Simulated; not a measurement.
# S4Rb2Pd3, a composed functional: a self-consistent calculation at fixed positions

Program: an electronic-structure code (development build), plane waves with its own PAW datasets. The cell is a known structure type with other elements put in, then strained and with its atoms displaced. It was generated, and needn't be a real material.

## Input

Lengths are in Å, energies in eV and positions fractional. Keys for the starting density, mixing and convergence are left out.

```yaml
crystal:
  lattice:
    - [2.821735, 0.07334, 5.011334]
    - [2.865578, -6.805865, -0.122112]
    - [3.101535, 0.012646, -5.175346]
  atoms:
    - { symbol: S, position: [0.570946, 0.211856, 0.219956] }
    - { symbol: S, position: [0.196802, 0.235037, 0.545563] }
    - { symbol: S, position: [0.447696, 0.780978, 0.778261] }
    - { symbol: S, position: [0.771591, 0.788182, 0.418843] }
    - { symbol: Rb, position: [0.147865, 0.674108, 0.142046] }
    - { symbol: Rb, position: [0.813922, 0.325126, 0.843683] }
    - { symbol: Pd, position: [0.49263, 0.988389, 0.51505] }
    - { symbol: Pd, position: [0.013898, 0.015368, 0.53116] }
    - { symbol: Pd, position: [0.495757, 0.986593, 0.983536] }
kpoints:
  mp_grid: { grid: [4, 3, 4], shift: [0.0, 0.5, 0.0] }
magnetization:
  spin_polarized: false
scf:
  occupations: { method: fermi_dirac, width: 0.0448 }
  lower_state_search: "off"
hamiltonian:
  pseudopotentials: { kind: paw }
  xc: { exchange: { rpw86: 0.33, pbe: 0.67 }, correlation: lda }
basis:
  ecutwfc: 420
```

## Result

- Free energy: -31459.2952 eV per cell, -3495.4772 eV per atom (its zero depends on the PAW datasets)
- Energy extrapolated to zero smearing: -31459.2952 eV per cell
- Valence electrons: 96
- k-points at the start of the run: 26
- Spin: not polarised

Electrons near each atom are the smooth valence density's integral over a sphere (radii in Å: S 1.32, Rb 1.40, Pd 1.40). The spheres may overlap, only waves up to 11 Å⁻¹ are summed, and the values aren't ionic charges.

| Atom | Electrons |
|---|---|
| S 1 | 5.55 |
| S 2 | 5.76 |
| S 3 | 5.95 |
| S 4 | 5.57 |
| Rb 5 | 7.48 |
| Rb 6 | 7.48 |
| Pd 7 | 17.75 |
| Pd 8 | 18.00 |
| Pd 9 | 17.85 |

Long-wave Fourier components of the smooth valence density, as the integral over the cell of the density times exp(-iG·r), in electrons:

| h k l | d, Å | Re | Im |
|---|---|---|---|
| 0 1 0 | 6.846 | 46.2 | 0.87 |
| 1 0 -1 | 5.087 | -12.7 | 3.02 |
| 0 0 1 | 4.926 | -13.8 | 5.36 |
| 0 1 1 | 4.864 | -15.1 | 7.61 |
| 1 0 0 | 4.740 | -14.8 | -0.96 |
| 1 1 0 | 4.646 | -14.7 | -5.55 |
| 1 -1 -1 | 4.109 | -21.2 | -1.02 |
| 1 1 -1 | 4.058 | -20.0 | 2.24 |
| 0 1 -1 | 3.475 | -19.1 | -2.55 |
| 0 2 0 | 3.423 | 20.2 | 2.19 |
| 1 -1 0 | 3.422 | -19.5 | 1.44 |
| 0 2 1 | 3.410 | -19.1 | 6.77 |
| 1 2 0 | 3.319 | -18.8 | -9.40 |
| 1 1 1 | 2.957 | 7.88 | 4.05 |

This state isn't known to be the ground state.
